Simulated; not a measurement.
# Tl2Bi2S4, r2SCAN: a self-consistent calculation at fixed positions

Program: an electronic-structure code (development build), plane waves with its own PAW datasets. The cell is a slab in vacuum. It was generated, and needn't be a real material.

## Input

Lengths are in Å, energies in eV and positions fractional. Keys for the starting density, mixing and convergence are left out.

```yaml
crystal:
  lattice:
    - [4.059014, 0.0, 0.0]
    - [1.975196, 7.412274, 0.0]
    - [0.0, 0.0, 14.497045]
  atoms:
    - { symbol: Tl, position: [0.201465, 0.454907, 0.156365] }
    - { symbol: Tl, position: [0.77595, 0.359498, 0.394539] }
    - { symbol: Bi, position: [0.924543, 0.967843, 0.028477] }
    - { symbol: Bi, position: [0.473672, 0.9094, 0.279153] }
    - { symbol: S, position: [0.563348, 0.757583, 0.100999] }
    - { symbol: S, position: [0.105307, 0.672453, 0.339011] }
    - { symbol: S, position: [0.870369, 0.137379, 0.208435] }
    - { symbol: S, position: [0.386252, 0.079744, 0.45514] }
kpoints:
  mp_grid: { grid: [5, 3, 1], shift: [0.0, 0.5, 0.0] }
magnetization:
  spin_polarized: false
scf:
  occupations: { method: fermi_dirac }
  lower_state_search: "off"
hamiltonian:
  pseudopotentials: { kind: paw }
  xc: r2scan
basis:
  ecutwfc: 500
```

## Result

- Free energy: -51363.0952 eV per cell, -6420.3869 eV per atom (its zero depends on the PAW datasets)
- Energy extrapolated to zero smearing: -51363.0169 eV per cell
- Valence electrons: 80
- k-points at the start of the run: 8
- Spin: not polarised

Electrons near each atom are the smooth valence density's integral over a sphere (radii in Å: Tl 1.40, Bi 1.40, S 1.32). The spheres may overlap, only waves up to 11 Å⁻¹ are summed, and the values aren't ionic charges.

| Atom | Electrons |
|---|---|
| Tl 1 | 11.16 |
| Tl 2 | 11.13 |
| Bi 3 | 12.63 |
| Bi 4 | 12.62 |
| S 5 | 5.21 |
| S 6 | 5.16 |
| S 7 | 5.20 |
| S 8 | 5.04 |

Long-wave Fourier components of the smooth valence density, as its integral over the cell times exp(-iG·r), in electrons:

| h k l | d, Å | Re | Im |
|---|---|---|---|
| 0 0 1 | 14.497 | 5.98 | -50.6 |
| 0 1 0 | 7.412 | 11.6 | 1.09 |
| 0 0 2 | 7.248 | -2.32 | 0.45 |
| 0 1 1 | 6.600 | 9.54 | 7.23 |
| 0 1 -1 | 6.600 | 6.03 | 11.4 |
| 0 1 2 | 5.182 | 9.33 | -3.01 |
| 0 1 -2 | 5.182 | 1.93 | -4.38 |
| 0 0 3 | 4.832 | 6.74 | -12.1 |
| 0 1 3 | 4.048 | 7.26 | 18.0 |
| 0 1 -3 | 4.048 | 18.8 | 1.49 |
| 1 0 0 | 3.922 | 2.35 | 2.52 |
| 1 1 0 | 3.908 | 0.42 | -0.28 |
| 1 0 1 | 3.786 | 7.91 | 1.54 |
| 1 0 -1 | 3.786 | 11.1 | -3.94 |

This state isn't known to be the ground state.
